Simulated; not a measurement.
# Ir2LiO6Ag3, r2SCAN: a self-consistent calculation at fixed positions

Program: an electronic-structure code (development build), plane waves with its own PAW datasets. The cell is strained, with displaced atoms. It was generated, and needn't be a real material.

## Input

Lengths are in Å, energies in eV and positions fractional. Keys for the starting density, mixing and convergence are left out.

```yaml
crystal:
  lattice:
    - [2.6309, 4.367899, 0.070358]
    - [2.70541, -4.41095, 0.042314]
    - [1.683265, -0.033806, -6.022549]
  atoms:
    - { symbol: Ir, position: [0.347028, 0.674342, 0.007545] }
    - { symbol: Ir, position: [0.650484, 0.313804, 0.020013] }
    - { symbol: Li, position: [0.03409, 0.019373, 0.001662] }
    - { symbol: O, position: [0.40148, 0.403022, 0.835185] }
    - { symbol: O, position: [0.610266, 0.640179, 0.181295] }
    - { symbol: O, position: [0.647578, 0.99426, 0.861899] }
    - { symbol: O, position: [0.945674, 0.292558, 0.183872] }
    - { symbol: O, position: [0.27356, 0.938199, 0.143752] }
    - { symbol: O, position: [0.050694, 0.718407, 0.845491] }
    - { symbol: Ag, position: [0.821095, 0.163994, 0.525261] }
    - { symbol: Ag, position: [0.144655, 0.807624, 0.508064] }
    - { symbol: Ag, position: [0.471652, 0.51267, 0.508694] }
kpoints:
  mp_grid: { grid: [4, 4, 3], shift: [0.5, 0.0, 0.0] }
magnetization:
  spin_polarized: false
scf:
  occupations: { method: fermi_dirac }
  lower_state_search: "off"
hamiltonian:
  pseudopotentials: { kind: paw }
  xc: r2scan
basis:
  ecutwfc: 500
```

## Result

- Free energy: -50317.1413 eV per cell, -4193.0951 eV per atom (its zero depends on the PAW datasets)
- Energy extrapolated to zero smearing: -50317.0335 eV per cell
- Valence electrons: 130
- k-points at the start of the run: 24
- Spin: not polarised

Electrons near each atom are the smooth valence density's integral over a sphere (radii in Å: Ir 1.40, Li 1.40, O 0.95, Ag 1.40). The spheres may overlap, only waves up to 11 Å⁻¹ are summed, and the values aren't ionic charges.

| Atom | Electrons |
|---|---|
| Ir 1 | 17.57 |
| Ir 2 | 16.43 |
| Li 3 | 4.12 |
| O 4 | 5.83 |
| O 5 | 5.79 |
| O 6 | 6.00 |
| O 7 | 5.75 |
| O 8 | 5.88 |
| O 9 | 5.74 |
| Ag 10 | 18.17 |
| Ag 11 | 18.14 |
| Ag 12 | 18.34 |

Long-wave Fourier components of the smooth valence density, as the integral over the cell of the density times exp(-iG·r), in electrons:

| h k l | d, Å | Re | Im |
|---|---|---|---|
| 0 0 1 | 6.057 | -1.34 | 1.00 |
| 0 1 0 | 4.482 | -10.7 | 5.04 |
| 1 0 0 | 4.427 | -13.9 | -2.16 |
| 1 -1 0 | 4.389 | -12.8 | 4.26 |
| 0 1 1 | 4.053 | -5.42 | 0.56 |
| 1 0 1 | 3.995 | -13.5 | -0.62 |
| 1 -1 -1 | 3.566 | -8.36 | -3.81 |
| 1 -1 1 | 3.542 | -9.39 | -3.07 |
| 0 1 -1 | 3.276 | -2.92 | -1.86 |
| 1 0 -1 | 3.263 | -13.0 | -0.04 |
| 0 0 2 | 3.028 | 47.2 | -8.66 |
| 0 1 2 | 2.811 | -8.93 | 1.46 |
| 1 0 2 | 2.786 | -5.46 | -3.48 |
| 1 1 1 | 2.624 | -34.3 | -4.75 |

This state isn't known to be the ground state.
